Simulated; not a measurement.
# C4OH8, r2SCAN: a self-consistent calculation at fixed positions

Program: an electronic-structure code (development build), plane waves with its own PAW datasets. The system is an isolated atom, molecule or cluster in a periodic box.

## Input

Lengths are in Å, energies in eV and positions fractional. Keys for the starting density, mixing and convergence are left out.

```yaml
crystal:
  lattice:
    - [11.850049, 0.0, 0.0]
    - [0.0, 11.648173, 0.0]
    - [0.0, 0.0, 12.415315]
  atoms:
    - { symbol: C, position: [0.449420801, 0.474019065, 0.562588739] }
    - { symbol: C, position: [0.474586103, 0.461218306, 0.442258709] }
    - { symbol: C, position: [0.565751085, 0.534788274, 0.416996222] }
    - { symbol: O, position: [0.598086303, 0.599906269, 0.503379533] }
    - { symbol: C, position: [0.544239055, 0.558305981, 0.594066729] }
    - { symbol: H, position: [0.369270802, 0.522960543, 0.575367468] }
    - { symbol: H, position: [0.45339894, 0.397152206, 0.600571435] }
    - { symbol: H, position: [0.474750562, 0.375670664, 0.425803075] }
    - { symbol: H, position: [0.391518836, 0.501904054, 0.396226518] }
    - { symbol: H, position: [0.548109646, 0.592756053, 0.352457984] }
    - { symbol: H, position: [0.630729198, 0.485771035, 0.397015998] }
    - { symbol: H, position: [0.510301288, 0.624329336, 0.642321253] }
    - { symbol: H, position: [0.598024788, 0.505616866, 0.647542016] }
kpoints:
  mp_grid: { grid: [1, 1, 1], shift: [0.0, 0.0, 0.0] }
magnetization:
  spin_polarized: false
scf:
  occupations: { method: fermi_dirac }
  lower_state_search: "off"
hamiltonian:
  pseudopotentials: { kind: paw }
  xc: r2scan
basis:
  ecutwfc: 500
```

## Result

- Free energy: -1701.5894 eV per cell, -130.8915 eV per atom (its zero depends on the PAW datasets)
- Energy extrapolated to zero smearing: -1701.5894 eV per cell
- Valence electrons: 30
- k-points at the start of the run: 1
- Spin: not polarised

Electrons near each atom are the smooth valence density's integral over a sphere (radii in Å: C 1.06, O 0.95, H 0.66). The spheres may overlap, only waves up to 11 Å⁻¹ are summed, and the values aren't ionic charges.

| Atom | Electrons |
|---|---|
| C 1 | 4.73 |
| C 2 | 4.80 |
| C 3 | 5.28 |
| O 4 | 6.10 |
| C 5 | 4.93 |
| H 6 | 0.86 |
| H 7 | 0.99 |
| H 8 | 0.98 |
| H 9 | 0.75 |
| H 10 | 0.93 |
| H 11 | 1.04 |
| H 12 | 0.94 |
| H 13 | 0.89 |

Long-wave Fourier components of the smooth valence density, as its integral over the cell times exp(-iG·r), in electrons:

| h k l | d, Å | Re | Im |
|---|---|---|---|
| 0 0 1 | 12.415 | -25.6 | 0.62 |
| 1 0 0 | 11.850 | -26.1 | 4.14 |
| 0 1 0 | 11.648 | -26.5 | 4.26 |
| 1 0 1 | 8.572 | 22.7 | -4.22 |
| 1 0 -1 | 8.572 | 21.7 | -2.93 |
| 0 1 1 | 8.495 | 21.8 | -4.10 |
| 0 1 -1 | 8.495 | 23.2 | -3.23 |
| 1 1 0 | 8.307 | 19.7 | -6.72 |
| 1 -1 0 | 8.307 | 26.5 | 0.09 |
| 1 1 1 | 6.904 | -16.3 | 6.05 |
| 1 1 -1 | 6.904 | -16.7 | 5.29 |
| 1 -1 1 | 6.904 | -23.9 | 0.49 |
| 1 -1 -1 | 6.904 | -21.5 | -0.59 |
| 0 0 2 | 6.208 | 15.0 | -0.62 |

This state isn't known to be the ground state.
